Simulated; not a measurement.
# Pt4Dy2Si4, r2SCAN: a self-consistent calculation at fixed positions

Program: an electronic-structure code (development build), plane waves with its own PAW datasets. The cell is disordered. It was generated, and needn't be a real material.

## Input

Lengths are in Å, energies in eV and positions fractional. Keys for the starting density, mixing and convergence are left out.

```yaml
crystal:
  lattice:
    - [5.57727, 0.227827, 0.669056]
    - [0.224147, 6.097887, -0.05654]
    - [-0.576166, -2.096362, 5.385543]
  atoms:
    - { symbol: Pt, position: [0.535706, 0.885484, 0.776531] }
    - { symbol: Pt, position: [0.104688, 0.016365, 0.973025] }
    - { symbol: Pt, position: [0.057597, 0.49287, 0.021525] }
    - { symbol: Pt, position: [0.6307, 0.386032, 0.164574] }
    - { symbol: Dy, position: [0.977021, 0.589824, 0.555404] }
    - { symbol: Dy, position: [0.187507, 0.052006, 0.486731] }
    - { symbol: Si, position: [0.441522, 0.458794, 0.657264] }
    - { symbol: Si, position: [0.737118, 0.205859, 0.719164] }
    - { symbol: Si, position: [0.419006, 0.707679, 0.069332] }
    - { symbol: Si, position: [0.697533, 0.877622, 0.361697] }
kpoints:
  mp_grid: { grid: [3, 3, 4], shift: [0.0, 0.5, 0.0] }
magnetization:
  spin_polarized: false
scf:
  occupations: { method: fermi_dirac, width: 0.0568 }
  lower_state_search: standard
hamiltonian:
  pseudopotentials: { kind: paw }
  xc: r2scan
basis:
  ecutwfc: 500
```

## Result

- Free energy: -73933.6410 eV per cell, -7393.3641 eV per atom (its zero depends on the PAW datasets)
- Energy extrapolated to zero smearing: -73933.5029 eV per cell
- Valence electrons: 128
- k-points at the start of the run: 19
- Spin: not polarised

Electrons near each atom are the smooth valence density's integral over a sphere (radii in Å: Pt 1.40, Dy 1.40, Si 1.40). The spheres may overlap, only waves up to 11 Å⁻¹ are summed, and the values aren't ionic charges.

| Atom | Electrons |
|---|---|
| Pt 1 | 17.23 |
| Pt 2 | 16.99 |
| Pt 3 | 16.99 |
| Pt 4 | 16.99 |
| Dy 5 | 17.96 |
| Dy 6 | 18.02 |
| Si 7 | 3.63 |
| Si 8 | 3.79 |
| Si 9 | 3.89 |
| Si 10 | 3.53 |

Long-wave Fourier components of the smooth valence density, as its integral over the cell times exp(-iG·r), in electrons:

| h k l | d, Å | Re | Im |
|---|---|---|---|
| 0 1 0 | 5.644 | 0.98 | 2.63 |
| 1 0 0 | 5.604 | 18.3 | -10.4 |
| 0 0 1 | 5.387 | 6.64 | 8.50 |
| 0 1 -1 | 4.923 | 8.93 | -23.2 |
| 1 1 0 | 4.147 | -11.3 | -20.7 |
| 1 0 1 | 3.938 | 0.50 | 1.51 |
| 1 0 -1 | 3.831 | -7.54 | 3.20 |
| 1 -1 0 | 3.825 | -9.11 | -20.8 |
| 1 1 -1 | 3.784 | 12.0 | 20.2 |
| 1 -1 1 | 3.618 | -18.1 | 3.92 |
| 0 1 1 | 3.325 | -19.7 | 8.00 |
| 0 2 -1 | 3.003 | 2.98 | 21.5 |
| 1 1 1 | 2.944 | 14.1 | -16.8 |
| 0 1 -2 | 2.886 | 3.35 | -28.1 |

This state isn't known to be the ground state.
